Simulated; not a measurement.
# Pd4Ta2, a composed functional: a self-consistent calculation at fixed positions

Program: an electronic-structure code (development build), plane waves with its own PAW datasets. The cell is a known structure type with other elements put in, at an estimated volume. It was generated, and needn't be a real material.

## Input

Lengths are in Å, energies in eV and positions fractional. Keys for the starting density, mixing and convergence are left out.

```yaml
crystal:
  lattice:
    - [0.0, 3.552721, 3.552721]
    - [3.552721, 0.0, 3.552721]
    - [3.552721, 3.552721, 0.0]
  atoms:
    - { symbol: Pd, position: [0.625, 0.625, 0.625], spin: 1.0 }
    - { symbol: Pd, position: [0.125, 0.625, 0.625], spin: -1.0 }
    - { symbol: Pd, position: [0.625, 0.625, 0.125], spin: 1.0 }
    - { symbol: Pd, position: [0.625, 0.125, 0.625], spin: -1.0 }
    - { symbol: Ta, position: [0.0, 0.0, 0.0] }
    - { symbol: Ta, position: [0.25, 0.25, 0.25] }
kpoints:
  mp_grid: { grid: [5, 5, 5], shift: [0, 0, 0] }
magnetization:
  spin_polarized: true
scf:
  occupations: { method: fermi_dirac }
hamiltonian:
  pseudopotentials: { kind: paw }
  xc: { exchange: pbesol, correlation: pbesol, exx: { coeff: 0.108 } }
basis:
  ecutwfc: 420
```

## Result

- Free energy: -47303.7299 eV per cell, -7883.9550 eV per atom (its zero depends on the PAW datasets)
- Energy extrapolated to zero smearing: -47303.6896 eV per cell
- Valence electrons: 98
- k-points at the start of the run: 27
- Spin: collinear
- Total spin moment of the cell: about 2.2 μB

Electrons near each atom are the smooth valence density's integral over a sphere (radii in Å: Pd 1.40, Ta 1.40). The spheres may overlap, only waves up to 11 Å⁻¹ are summed, and the values aren't ionic charges. The spin moments are the program's own, from other spheres that don't overlap.

| Atom | Electrons | Spin moment, μB |
|---|---|---|
| Pd 1 | 17.87 | 0.14 |
| Pd 2 | 17.87 | 0.14 |
| Pd 3 | 17.87 | 0.14 |
| Pd 4 | 17.87 | 0.14 |
| Ta 5 | 11.04 | 0.59 |
| Ta 6 | 11.04 | 0.59 |

Long-wave Fourier components of the smooth valence density, as the integral over the cell of the density times exp(-iG·r), in electrons:

| h k l | d, Å | Re | Im |
|---|---|---|---|
| 0 0 1 | 4.102 | -11.2 | 11.2 |
| 0 1 0 | 4.102 | -11.2 | 11.2 |
| 1 0 0 | 4.102 | -11.2 | 11.2 |
| 1 1 1 | 4.102 | -11.2 | -11.2 |
| 0 1 -1 | 2.512 | 10.1 | 0.00 |
| 1 0 -1 | 2.512 | 10.1 | 0.00 |
| 1 1 2 | 2.512 | 10.1 | 0.00 |
| 1 -1 0 | 2.512 | 10.1 | 0.00 |
| 1 2 1 | 2.512 | 10.1 | 0.00 |
| 2 1 1 | 2.512 | 10.1 | 0.00 |
| 0 1 2 | 2.142 | 15.4 | 15.4 |
| 0 2 1 | 2.142 | 15.4 | 15.4 |
| 1 0 2 | 2.142 | 15.4 | 15.4 |
| 1 1 -1 | 2.142 | 15.4 | -15.4 |

This state isn't known to be the ground state.
